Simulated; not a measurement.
# Ga4Co2, PBE: a self-consistent calculation at fixed positions

Program: an electronic-structure code (development build), plane waves with its own PAW datasets. The cell is a known structure type with other elements put in, then strained and with its atoms displaced. It was generated, and needn't be a real material.

## Input

Lengths are in Å, energies in eV and positions fractional. Keys for the starting density, mixing and convergence are left out.

```yaml
crystal:
  lattice:
    - [5.659876, 0.001559, -0.001274]
    - [0.000962, 3.490156, 0.000783]
    - [-0.001109, 0.001106, 4.930797]
  atoms:
    - { symbol: Ga, position: [0.086371, 0.248802, 0.694449] }
    - { symbol: Ga, position: [0.438331, 0.281794, 0.627623] }
    - { symbol: Ga, position: [0.564411, 0.760127, 0.322542] }
    - { symbol: Ga, position: [0.943471, 0.75393, 0.366137] }
    - { symbol: Co, position: [0.232818, 0.27802, 0.170885] }
    - { symbol: Co, position: [0.746771, 0.790948, 0.853664] }
kpoints:
  mp_grid: { grid: [3, 5, 4], shift: [0.5, 0.0, 0.5] }
magnetization:
  spin_polarized: false
scf:
  occupations: { method: fermi_dirac, width: 0.0171 }
  lower_state_search: "off"
hamiltonian:
  pseudopotentials: { kind: paw }
  xc: pbe
basis:
  ecutwfc: 420
```

## Result

- Free energy: -25380.9981 eV per cell, -4230.1664 eV per atom (its zero depends on the PAW datasets)
- Energy extrapolated to zero smearing: -25380.9955 eV per cell
- Valence electrons: 86
- k-points at the start of the run: 30
- Spin: not polarised

Electrons near each atom are the smooth valence density's integral over a sphere (radii in Å: Ga 1.40, Co 1.39). The spheres may overlap, only waves up to 11 Å⁻¹ are summed, and the values aren't ionic charges.

| Atom | Electrons |
|---|---|
| Ga 1 | 12.54 |
| Ga 2 | 12.54 |
| Ga 3 | 12.41 |
| Ga 4 | 12.38 |
| Co 5 | 16.51 |
| Co 6 | 16.35 |

Long-wave Fourier components of the smooth valence density, as its integral over the cell times exp(-iG·r), in electrons:

| h k l | d, Å | Re | Im |
|---|---|---|---|
| 1 0 0 | 5.660 | 0.77 | -1.67 |
| 0 0 1 | 4.931 | -7.49 | -1.10 |
| 1 0 -1 | 3.719 | 11.2 | 1.05 |
| 1 0 1 | 3.717 | -7.47 | 3.31 |
| 0 1 0 | 3.490 | 0.06 | -0.08 |
| 1 1 0 | 2.971 | -38.0 | 5.40 |
| 1 -1 0 | 2.970 | 40.2 | 7.26 |
| 0 1 1 | 2.849 | 10.6 | 3.26 |
| 0 1 -1 | 2.848 | -7.23 | -1.81 |
| 2 0 0 | 2.830 | -1.15 | -5.35 |
| 1 1 1 | 2.545 | -7.57 | -1.71 |
| 1 1 -1 | 2.545 | -4.75 | -4.64 |
| 1 -1 -1 | 2.545 | 3.96 | 5.78 |
| 1 -1 1 | 2.543 | 3.82 | 9.12 |

This state isn't known to be the ground state.
